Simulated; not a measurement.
# Eu2Ga4, r2SCAN +U: a self-consistent calculation at fixed positions

Program: an electronic-structure code (development build), plane waves with its own PAW datasets. The cell matches entry 8102951 of the Crystallography Open Database, at 1.003 times its volume per atom.

## Input

Lengths are in Å, energies in eV and positions fractional. Keys for the starting density, mixing and convergence are left out.

```yaml
crystal:
  lattice:
    - [-2.32528353, 3.81658012, 3.82278635]
    - [2.32528353, -3.81658012, 3.82278635]
    - [2.32528353, 3.81658012, -3.82278635]
  atoms:
    - { symbol: Eu, position: [0.29762, 0.04762, 0.25] }
    - { symbol: Eu, position: [0.70238, 0.95238, 0.75] }
    - { symbol: Ga, position: [0.09523, 0.66088, 0.43435] }
    - { symbol: Ga, position: [0.72653, 0.66088, 0.06565] }
    - { symbol: Ga, position: [0.90477, 0.33912, 0.56565] }
    - { symbol: Ga, position: [0.27347, 0.33912, 0.93435] }
kpoints:
  mp_grid: { grid: [4, 5, 5], shift: [0.0, 0.0, 0.5] }
magnetization:
  spin_polarized: false
scf:
  occupations: { method: fermi_dirac }
hamiltonian:
  pseudopotentials: { kind: paw }
  xc: r2scan
  hubbard: { projectors: atomic, sites: [{ species: Eu, l: f, u_eff: 7.27 }] }
basis:
  ecutwfc: 500
```

## Result

- Free energy: -32708.3418 eV per cell, -5451.3903 eV per atom (its zero depends on the PAW datasets)
- Energy extrapolated to zero smearing: -32708.2771 eV per cell
- Valence electrons: 86
- k-points at the start of the run: 51 (the crystal's symmetry wasn't imposed)
- Spin: not polarised

Electrons near each atom are the smooth valence density's integral over a sphere (radii in Å: Eu 1.40, Ga 1.40). The spheres may overlap, only waves up to 11 Å⁻¹ are summed, and the values aren't ionic charges.

| Atom | Electrons |
|---|---|
| Eu 1 | 14.55 |
| Eu 2 | 14.55 |
| Ga 3 | 12.04 |
| Ga 4 | 12.04 |
| Ga 5 | 12.04 |
| Ga 6 | 12.04 |

Eigenvalues of the Hubbard occupation matrices (for one spin):

- Eu 1 4f: 0.00 0.00 0.00 0.01 1.00 1.00 1.00
- Eu 2 4f: 0.00 0.00 0.00 0.01 1.00 1.00 1.00

Long-wave Fourier components of the smooth valence density, as its integral over the cell times exp(-iG·r), in electrons:

| h k l | d, Å | Re | Im |
|---|---|---|---|
| 0 1 -1 | 5.402 | -7.43 | 0.00 |
| 1 0 0 | 5.402 | 7.43 | 0.00 |
| 0 1 0 | 3.973 | 0.24 | 0.00 |
| 1 0 -1 | 3.973 | 0.24 | 0.00 |
| 1 1 -1 | 3.823 | 1.03 | 0.00 |
| 1 -1 1 | 3.817 | 4.98 | 0.00 |
| 0 2 -1 | 2.754 | 22.2 | 0.00 |
| 1 1 0 | 2.754 | -22.2 | 0.00 |
| 1 1 -2 | 2.754 | 22.2 | 0.00 |
| 2 0 -1 | 2.754 | -22.2 | 0.00 |
| 0 1 -2 | 2.752 | -28.9 | 0.00 |
| 1 0 1 | 2.752 | -28.9 | 0.00 |
| 1 -2 1 | 2.752 | -28.9 | 0.00 |
| 2 -1 0 | 2.752 | -28.9 | 0.00 |

This state isn't known to be the ground state.
